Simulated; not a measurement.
# Ru4S8, a composed functional: a self-consistent calculation at fixed positions

Program: an electronic-structure code (development build), plane waves with its own PAW datasets. The cell is strained, with displaced atoms. It was generated, and needn't be a real material.

## Input

Lengths are in Å, energies in eV and positions fractional. Keys for the starting density, mixing and convergence are left out.

```yaml
crystal:
  lattice:
    - [5.641631, 0.001282, -0.006115]
    - [0.001282, 5.627181, 0.004617]
    - [-0.006115, 0.004617, 5.637243]
  atoms:
    - { symbol: Ru, position: [0.986874, 0.003226, 0.009306] }
    - { symbol: Ru, position: [0.503183, 0.00732, 0.500615] }
    - { symbol: Ru, position: [0.490733, 0.501509, 0.997222] }
    - { symbol: Ru, position: [0.999035, 0.496987, 0.501458] }
    - { symbol: S, position: [0.625491, 0.6174, 0.618913] }
    - { symbol: S, position: [0.884139, 0.368661, 0.114004] }
    - { symbol: S, position: [0.119026, 0.873526, 0.369244] }
    - { symbol: S, position: [0.375022, 0.132646, 0.863973] }
    - { symbol: S, position: [0.379884, 0.386766, 0.372943] }
    - { symbol: S, position: [0.123186, 0.623687, 0.887319] }
    - { symbol: S, position: [0.878216, 0.123118, 0.631413] }
    - { symbol: S, position: [0.625148, 0.879124, 0.131867] }
kpoints:
  mp_grid: { grid: [3, 3, 3], shift: [0.0, 0.0, 0.0] }
magnetization:
  spin_polarized: false
scf:
  occupations: { method: fermi_dirac }
  lower_state_search: "off"
hamiltonian:
  pseudopotentials: { kind: paw }
  xc: { exchange: { rpw86: 0.74, b88: 0.26 }, correlation: pbesol }
basis:
  ecutwfc: 420
```

## Result

- Free energy: -31025.7039 eV per cell, -2585.4753 eV per atom (its zero depends on the PAW datasets)
- Energy extrapolated to zero smearing: -31025.6854 eV per cell
- Valence electrons: 112
- k-points at the start of the run: 14
- Spin: not polarised

Electrons near each atom are the smooth valence density's integral over a sphere (radii in Å: Ru 1.40, S 1.32). The spheres may overlap, only waves up to 11 Å⁻¹ are summed, and the values aren't ionic charges.

| Atom | Electrons |
|---|---|
| Ru 1 | 15.73 |
| Ru 2 | 15.58 |
| Ru 3 | 15.62 |
| Ru 4 | 15.55 |
| S 5 | 5.58 |
| S 6 | 5.63 |
| S 7 | 5.57 |
| S 8 | 5.57 |
| S 9 | 5.61 |
| S 10 | 5.60 |
| S 11 | 5.60 |
| S 12 | 5.61 |

Long-wave Fourier components of the smooth valence density, as its integral over the cell times exp(-iG·r), in electrons:

| h k l | d, Å | Re | Im |
|---|---|---|---|
| 1 0 0 | 5.642 | 0.29 | 0.71 |
| 0 0 1 | 5.637 | 0.22 | -0.49 |
| 0 1 0 | 5.627 | -0.34 | -1.28 |
| 1 0 -1 | 3.992 | 0.71 | 0.59 |
| 0 1 1 | 3.986 | 0.83 | -0.65 |
| 1 1 0 | 3.985 | 0.39 | 2.22 |
| 1 0 1 | 3.983 | 0.61 | -1.12 |
| 1 -1 0 | 3.983 | 0.22 | 2.20 |
| 0 1 -1 | 3.979 | -0.93 | 1.24 |
| 1 -1 -1 | 3.257 | 32.2 | 2.71 |
| 1 1 -1 | 3.255 | 32.8 | 1.68 |
| 1 1 1 | 3.253 | 33.4 | 0.19 |
| 1 -1 1 | 3.249 | 33.2 | 1.72 |
| 2 0 0 | 2.821 | 37.0 | 2.34 |

This state isn't known to be the ground state.
